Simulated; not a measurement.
# As2CaZn2, r2SCAN: a self-consistent calculation at fixed positions

Program: an electronic-structure code (development build), plane waves with its own PAW datasets. The cell matches entry 7221219 of the Crystallography Open Database, at 1.004 times its volume per atom.

## Input

Lengths are in Å, energies in eV and positions fractional. Keys for the starting density, mixing and convergence are left out.

```yaml
crystal:
  lattice:
    - [4.167662, 0.0, 0.0]
    - [-2.083831, 3.609304, 0.0]
    - [0.0, 0.0, 7.019537]
  atoms:
    - { symbol: As, position: [0.3333, 0.6667, 0.2583] }
    - { symbol: As, position: [0.6667, 0.3333, 0.7417] }
    - { symbol: Ca, position: [0.0, 0.0, 0.0] }
    - { symbol: Zn, position: [0.3333, 0.6667, 0.6303] }
    - { symbol: Zn, position: [0.6667, 0.3333, 0.3697] }
kpoints:
  mp_grid: { grid: [5, 5, 3], shift: [0.0, 0.0, 0.0] }
magnetization:
  spin_polarized: false
scf:
  occupations: { method: fermi_dirac }
  lower_state_search: "off"
hamiltonian:
  pseudopotentials: { kind: paw }
  xc: r2scan
basis:
  ecutwfc: 500
```

## Result

- Free energy: -18206.1561 eV per cell, -3641.2312 eV per atom (its zero depends on the PAW datasets)
- Energy extrapolated to zero smearing: -18206.1556 eV per cell
- Valence electrons: 64
- k-points at the start of the run: 24
- Spin: not polarised

Electrons near each atom are the smooth valence density's integral over a sphere (radii in Å: As 1.40, Ca 1.40, Zn 1.40). The spheres may overlap, only waves up to 11 Å⁻¹ are summed, and the values aren't ionic charges.

| Atom | Electrons |
|---|---|
| As 1 | 14.34 |
| As 2 | 14.34 |
| Ca 3 | 8.42 |
| Zn 4 | 11.28 |
| Zn 5 | 11.28 |

Long-wave Fourier components of the smooth valence density, as its integral over the cell times exp(-iG·r), in electrons:

| h k l | d, Å | Re | Im |
|---|---|---|---|
| 0 0 1 | 7.019 | -7.91 | 0.00 |
| 0 1 0 | 3.609 | -14.1 | 0.00 |
| 1 0 0 | 3.609 | -14.1 | 0.00 |
| 1 -1 0 | 3.609 | -14.1 | 0.00 |
| 0 0 2 | 3.510 | -17.1 | 0.00 |
| 0 1 1 | 3.210 | 19.6 | 0.00 |
| 0 1 -1 | 3.210 | 5.11 | 0.00 |
| 1 0 1 | 3.210 | 5.11 | 0.00 |
| 1 0 -1 | 3.210 | 19.6 | 0.00 |
| 1 -1 1 | 3.210 | 19.6 | 0.00 |
| 1 -1 -1 | 3.210 | 5.12 | 0.00 |
| 0 1 2 | 2.516 | 25.6 | 0.00 |
| 0 1 -2 | 2.516 | 2.53 | 0.00 |
| 1 0 2 | 2.516 | 2.53 | 0.00 |

This state isn't known to be the ground state.
